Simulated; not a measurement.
# Na5SCoO2, r2SCAN: a self-consistent calculation at fixed positions

Program: an electronic-structure code (development build), plane waves with its own PAW datasets. The cell is a slab in vacuum. It was generated, and needn't be a real material.

## Input

Lengths are in Å, energies in eV and positions fractional. Keys for the starting density, mixing and convergence are left out.

```yaml
crystal:
  lattice:
    - [4.468106, 0.0, 0.0]
    - [0.015325, 7.81937, 0.0]
    - [0.0, 0.0, 12.942005]
  atoms:
    - { symbol: Na, position: [0.005772, 0.50165, 0.084277] }
    - { symbol: S, position: [0.510324, 0.494845, 0.259324] }
    - { symbol: Na, position: [0.490115, 0.249634, 0.087668] }
    - { symbol: Na, position: [0.985095, 0.250622, 0.257197] }
    - { symbol: Na, position: [0.510753, 0.747674, 0.088044] }
    - { symbol: Na, position: [0.014736, 0.74387, 0.251813] }
    - { symbol: Co, position: [0.00525, 0.995692, 0.086787], spin: 3.0 }
    - { symbol: O, position: [0.004208, 0.209225, 0.0892] }
    - { symbol: O, position: [0.994402, 0.775472, 0.080212] }
kpoints:
  mp_grid: { grid: [4, 3, 1], shift: [0.0, 0.5, 0.0] }
magnetization:
  spin_polarized: true
scf:
  occupations: { method: gaussian, width: 0.0426 }
hamiltonian:
  pseudopotentials: { kind: paw }
  xc: r2scan
basis:
  ecutwfc: 500
```

## Result

- Free energy: -14621.4325 eV per cell, -1624.6036 eV per atom (its zero depends on the PAW datasets)
- Energy extrapolated to zero smearing: -14621.4325 eV per cell
- Valence electrons: 80
- k-points at the start of the run: 7
- Spin: collinear
- Total spin moment of the cell: about 2.0 μB

Electrons near each atom are the smooth valence density's integral over a sphere (radii in Å: Na 1.40, S 1.32, Co 1.39, O 0.95). The spheres may overlap, only waves up to 11 Å⁻¹ are summed, and the values aren't ionic charges. The spin moments are the program's own, from other spheres that don't overlap.

| Atom | Electrons | Spin moment, μB |
|---|---|---|
| Na 1 | 8.43 | 0.00 |
| S 2 | 5.23 | 0.00 |
| Na 3 | 8.40 | 0.00 |
| Na 4 | 8.32 | 0.00 |
| Na 5 | 8.42 | 0.00 |
| Na 6 | 8.31 | 0.00 |
| Co 7 | 17.74 | 1.63 |
| O 8 | 5.79 | 0.12 |
| O 9 | 5.76 | 0.11 |

Long-wave Fourier components of the smooth valence density, as its integral over the cell times exp(-iG·r), in electrons:

| h k l | d, Å | Re | Im |
|---|---|---|---|
| 0 0 1 | 12.942 | 46.2 | -51.8 |
| 0 1 0 | 7.819 | 4.16 | 0.48 |
| 0 1 1 | 6.693 | 8.96 | 1.64 |
| 0 1 -1 | 6.693 | 9.20 | 0.37 |
| 0 0 2 | 6.471 | 2.57 | -44.6 |
| 0 1 2 | 4.985 | 10.2 | -8.18 |
| 0 1 -2 | 4.985 | 8.59 | 10.1 |
| 1 0 0 | 4.468 | 28.7 | -0.38 |
| 0 0 3 | 4.314 | -1.04 | -28.5 |
| 1 0 1 | 4.223 | 15.3 | -20.0 |
| 1 0 -1 | 4.223 | 15.4 | 18.8 |
| 0 2 0 | 3.910 | -13.6 | -0.83 |
| 1 1 0 | 3.883 | 12.5 | 0.24 |
| 1 -1 0 | 3.876 | 12.3 | -1.15 |

This state isn't known to be the ground state.
